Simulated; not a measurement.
# O, PBE: a self-consistent calculation at fixed positions

Program: an electronic-structure code (development build), plane waves with its own PAW datasets. The system is an isolated atom, molecule or cluster in a periodic box.

## Input

Lengths are in Å, energies in eV and positions fractional. Keys for the starting density, mixing and convergence are left out.

```yaml
crystal:
  lattice:
    - [7.273798, 0.0, 0.0]
    - [0.0, 6.157658, 0.0]
    - [0.0, 0.0, 6.206951]
  atoms:
    - { symbol: O, position: [0.536824, 0.622051, 0.282188] }
kpoints:
  mp_grid: { grid: [1, 1, 1], shift: [0.0, 0.0, 0.0] }
magnetization:
  spin_polarized: false
scf:
  occupations: { method: fermi_dirac }
  lower_state_search: "off"
hamiltonian:
  pseudopotentials: { kind: paw }
  xc: pbe
basis:
  ecutwfc: 420
```

## Result

- Free energy: -560.3320 eV per cell, -560.3320 eV per atom (its zero depends on the PAW datasets)
- Energy extrapolated to zero smearing: -560.1410 eV per cell
- Valence electrons: 6
- k-points at the start of the run: 1
- Spin: not polarised

Electrons near each atom are the smooth valence density's integral over a sphere (radii in Å: O 0.95). The spheres may overlap, only waves up to 11 Å⁻¹ are summed, and the values aren't ionic charges.

| Atom | Electrons |
|---|---|
| O 1 | 5.00 |

Long-wave Fourier components of the smooth valence density, as its integral over the cell times exp(-iG·r), in electrons:

| h k l | d, Å | Re | Im |
|---|---|---|---|
| 1 0 0 | 7.274 | -5.46 | 1.29 |
| 0 0 1 | 6.207 | -1.10 | -5.37 |
| 0 1 0 | 6.158 | -3.94 | 3.80 |
| 1 0 1 | 4.722 | 2.16 | 4.66 |
| 1 0 -1 | 4.722 | -0.15 | -5.14 |
| 1 1 0 | 4.700 | 2.78 | -4.31 |
| 1 -1 0 | 4.700 | 4.41 | 2.62 |
| 0 1 1 | 4.371 | 4.13 | 2.84 |
| 0 1 -1 | 4.371 | -2.68 | -4.24 |
| 1 1 1 | 3.747 | -4.40 | -1.71 |
| 1 1 -1 | 3.747 | 3.37 | 3.30 |
| 1 -1 1 | 3.747 | 1.54 | -4.46 |
| 1 -1 -1 | 3.747 | -3.17 | 3.49 |
| 2 0 0 | 3.637 | 4.16 | -2.08 |

This state isn't known to be the ground state.
